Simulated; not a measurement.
# Th2Mg4, LDA: a self-consistent calculation at fixed positions

Program: an electronic-structure code (development build), plane waves with its own PAW datasets. The cell is strained, with displaced atoms. It was generated, and needn't be a real material.

## Input

Lengths are in Å, energies in eV and positions fractional. Keys for the starting density, mixing and convergence are left out.

```yaml
crystal:
  lattice:
    - [0.034534, 4.423264, 4.360141]
    - [4.425317, -0.005015, 4.39969]
    - [4.428978, 4.466474, -0.008675]
  atoms:
    - { symbol: Th, position: [0.027951, 0.02815, 0.986244] }
    - { symbol: Th, position: [0.22504, 0.160576, 0.308493] }
    - { symbol: Mg, position: [0.661093, 0.633267, 0.580699] }
    - { symbol: Mg, position: [0.155781, 0.642556, 0.623183] }
    - { symbol: Mg, position: [0.587691, 0.642055, 0.154058] }
    - { symbol: Mg, position: [0.597589, 0.172342, 0.666608] }
kpoints:
  mp_grid: { grid: [4, 4, 4], shift: [0.5, 0.5, 0.5] }
magnetization:
  spin_polarized: false
scf:
  occupations: { method: cold, width: 0.0157 }
  lower_state_search: "off"
hamiltonian:
  pseudopotentials: { kind: paw }
  xc: lda
basis:
  ecutwfc: 420
```

## Result

- Free energy: -33349.4219 eV per cell, -5558.2370 eV per atom (its zero depends on the PAW datasets)
- Energy extrapolated to zero smearing: -33349.4220 eV per cell
- Valence electrons: 64
- k-points at the start of the run: 32
- Spin: not polarised

Electrons near each atom are the smooth valence density's integral over a sphere (radii in Å: Th 1.40, Mg 1.40). The spheres may overlap, only waves up to 11 Å⁻¹ are summed, and the values aren't ionic charges.

| Atom | Electrons |
|---|---|
| Th 1 | 8.46 |
| Th 2 | 8.53 |
| Mg 3 | 8.92 |
| Mg 4 | 9.01 |
| Mg 5 | 8.95 |
| Mg 6 | 8.96 |

Long-wave Fourier components of the smooth valence density, as its integral over the cell times exp(-iG·r), in electrons:

| h k l | d, Å | Re | Im |
|---|---|---|---|
| 0 0 1 | 5.117 | -8.23 | 3.97 |
| 0 1 0 | 5.112 | -0.57 | 4.24 |
| 1 1 1 | 5.104 | -11.1 | -1.81 |
| 1 0 0 | 5.051 | -5.28 | 0.53 |
| 1 0 1 | 4.447 | 0.84 | 0.73 |
| 0 1 1 | 4.410 | 7.92 | -3.34 |
| 1 1 0 | 4.384 | 3.56 | -6.99 |
| 1 1 2 | 3.145 | 6.73 | -7.46 |
| 0 1 -1 | 3.139 | 5.83 | -1.34 |
| 1 2 1 | 3.120 | 6.92 | 2.36 |
| 1 -1 0 | 3.118 | 7.91 | -3.09 |
| 2 1 1 | 3.105 | 7.71 | 5.03 |
| 1 0 -1 | 3.098 | 6.40 | -0.99 |
| 1 0 2 | 2.689 | 13.3 | 11.5 |

This state isn't known to be the ground state.
